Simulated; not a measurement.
# GeRhCd, PBE: a self-consistent calculation at fixed positions

Program: an electronic-structure code (development build), plane waves with its own PAW datasets. The cell is a known structure type with other elements put in, then strained and with its atoms displaced. It was generated, and needn't be a real material.

## Input

Lengths are in Å, energies in eV and positions fractional. Keys for the starting density, mixing and convergence are left out.

```yaml
crystal:
  lattice:
    - [-0.079389, 3.127706, 3.167997]
    - [3.004548, 0.025016, 3.063592]
    - [3.098467, 3.117221, -0.068903]
  atoms:
    - { symbol: Ge, position: [0.001382, 0.007454, 0.001843] }
    - { symbol: Rh, position: [0.219755, 0.242479, 0.261309] }
    - { symbol: Cd, position: [0.517268, 0.473656, 0.508623] }
kpoints:
  mp_grid: { grid: [5, 5, 5], shift: [0.5, 0.0, 0.0] }
magnetization:
  spin_polarized: false
scf:
  occupations: { method: methfessel_paxton, width: 0.0497 }
  lower_state_search: "off"
hamiltonian:
  pseudopotentials: { kind: paw }
  xc: pbe
basis:
  ecutwfc: 420
```

## Result

- Free energy: -18952.4881 eV per cell, -6317.4960 eV per atom (its zero depends on the PAW datasets)
- Energy extrapolated to zero smearing: -18952.4880 eV per cell
- Valence electrons: 51
- k-points at the start of the run: 63
- Spin: not polarised

Electrons near each atom are the smooth valence density's integral over a sphere (radii in Å: Ge 1.40, Rh 1.40, Cd 1.40). The spheres may overlap, only waves up to 11 Å⁻¹ are summed, and the values aren't ionic charges.

| Atom | Electrons |
|---|---|
| Ge 1 | 12.76 |
| Rh 2 | 16.29 |
| Cd 3 | 18.86 |

Long-wave Fourier components of the smooth valence density, as its integral over the cell times exp(-iG·r), in electrons:

| h k l | d, Å | Re | Im |
|---|---|---|---|
| 1 0 0 | 3.672 | -1.99 | -10.6 |
| 0 0 1 | 3.657 | -5.30 | -11.6 |
| 1 1 1 | 3.550 | -6.43 | 11.2 |
| 0 1 0 | 3.513 | -3.58 | -15.0 |
| 1 1 0 | 3.146 | 12.8 | -2.41 |
| 1 0 1 | 3.110 | 12.4 | -3.77 |
| 0 1 1 | 3.088 | 12.4 | 1.22 |
| 1 0 -1 | 2.268 | 26.3 | 1.49 |
| 2 1 1 | 2.225 | 25.5 | 1.01 |
| 0 1 -1 | 2.199 | 25.5 | 2.87 |
| 1 1 2 | 2.197 | 25.6 | -0.41 |
| 1 -1 0 | 2.185 | 25.1 | -1.39 |
| 1 2 1 | 2.145 | 24.7 | 2.38 |
| 2 1 0 | 1.927 | -4.38 | 5.67 |

This state isn't known to be the ground state.
